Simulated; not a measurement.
# Fe4P2O9, r2SCAN: a self-consistent calculation at fixed positions

Program: an electronic-structure code (development build), plane waves with its own PAW datasets. The cell is a crystal's, with a point defect. It was generated, and needn't be a real material.

## Input

Lengths are in Å, energies in eV and positions fractional. Keys for the starting density, mixing and convergence are left out.

```yaml
crystal:
  lattice:
    - [0.100347, 5.382565, 0.087349]
    - [5.313989, 0.100347, -0.032713]
    - [2.745346, 2.639513, -6.337558]
  atoms:
    - { symbol: Fe, position: [0.494495, 0.502547, 0.990575] }
    - { symbol: Fe, position: [0.504256, 0.980911, 0.501883] }
    - { symbol: Fe, position: [0.99563, 0.49698, 0.010462] }
    - { symbol: Fe, position: [0.501399, 0.503586, 0.502036] }
    - { symbol: P, position: [0.862946, 0.124653, 0.760279] }
    - { symbol: P, position: [0.12129, 0.889739, 0.246818] }
    - { symbol: O, position: [0.306643, 0.809978, 0.380756] }
    - { symbol: O, position: [0.816459, 0.800112, 0.886913] }
    - { symbol: O, position: [0.827356, 0.804198, 0.388747] }
    - { symbol: O, position: [0.811832, 0.291546, 0.882924] }
    - { symbol: O, position: [0.192073, 0.698127, 0.122912] }
    - { symbol: O, position: [0.187318, 0.193734, 0.615232] }
    - { symbol: O, position: [0.194243, 0.187053, 0.11587] }
    - { symbol: O, position: [0.620225, 0.371994, 0.24412] }
    - { symbol: O, position: [0.380426, 0.607407, 0.745617] }
kpoints:
  mp_grid: { grid: [4, 4, 3], shift: [0.5, 0.5, 0.0] }
magnetization:
  spin_polarized: false
scf:
  occupations: { method: cold, width: 0.132 }
  lower_state_search: "off"
hamiltonian:
  pseudopotentials: { kind: paw }
  xc: r2scan
basis:
  ecutwfc: 500
```

## Result

- Free energy: -24574.4058 eV per cell, -1638.2937 eV per atom (its zero depends on the PAW datasets)
- Energy extrapolated to zero smearing: -24574.4079 eV per cell
- Valence electrons: 128
- k-points at the start of the run: 24
- Spin: not polarised

Electrons near each atom are the smooth valence density's integral over a sphere (radii in Å: Fe 1.40, P 1.39, O 0.95). The spheres may overlap, only waves up to 11 Å⁻¹ are summed, and the values aren't ionic charges.

| Atom | Electrons |
|---|---|
| Fe 1 | 15.75 |
| Fe 2 | 15.61 |
| Fe 3 | 15.83 |
| Fe 4 | 15.62 |
| P 5 | 7.88 |
| P 6 | 9.67 |
| O 7 | 5.90 |
| O 8 | 5.87 |
| O 9 | 5.93 |
| O 10 | 6.00 |
| O 11 | 5.89 |
| O 12 | 5.77 |
| O 13 | 6.01 |
| O 14 | 5.59 |
| O 15 | 5.65 |

Long-wave Fourier components of the smooth valence density, as the integral over the cell of the density times exp(-iG·r), in electrons:

| h k l | d, Å | Re | Im |
|---|---|---|---|
| 0 0 1 | 6.362 | 4.29 | -3.65 |
| 1 0 0 | 5.012 | -20.4 | -4.82 |
| 0 1 1 | 4.924 | -23.5 | -7.89 |
| 1 0 1 | 4.896 | 23.8 | 2.62 |
| 0 1 0 | 4.878 | -24.6 | 6.20 |
| 1 1 1 | 3.852 | 4.58 | 2.32 |
| 1 -1 0 | 3.709 | 5.76 | 1.63 |
| 1 0 -1 | 3.384 | 32.9 | 3.92 |
| 0 1 2 | 3.336 | -31.4 | 5.00 |
| 1 1 0 | 3.316 | 10.4 | -3.95 |
| 0 1 -1 | 3.293 | -31.9 | -3.72 |
| 1 0 2 | 3.279 | -39.3 | -2.33 |
| 1 1 2 | 3.275 | -18.0 | 3.66 |
| 1 -1 -1 | 3.249 | 10.3 | -6.48 |

This state isn't known to be the ground state. Spin polarisation was switched off, and a magnetic state may lie much lower.
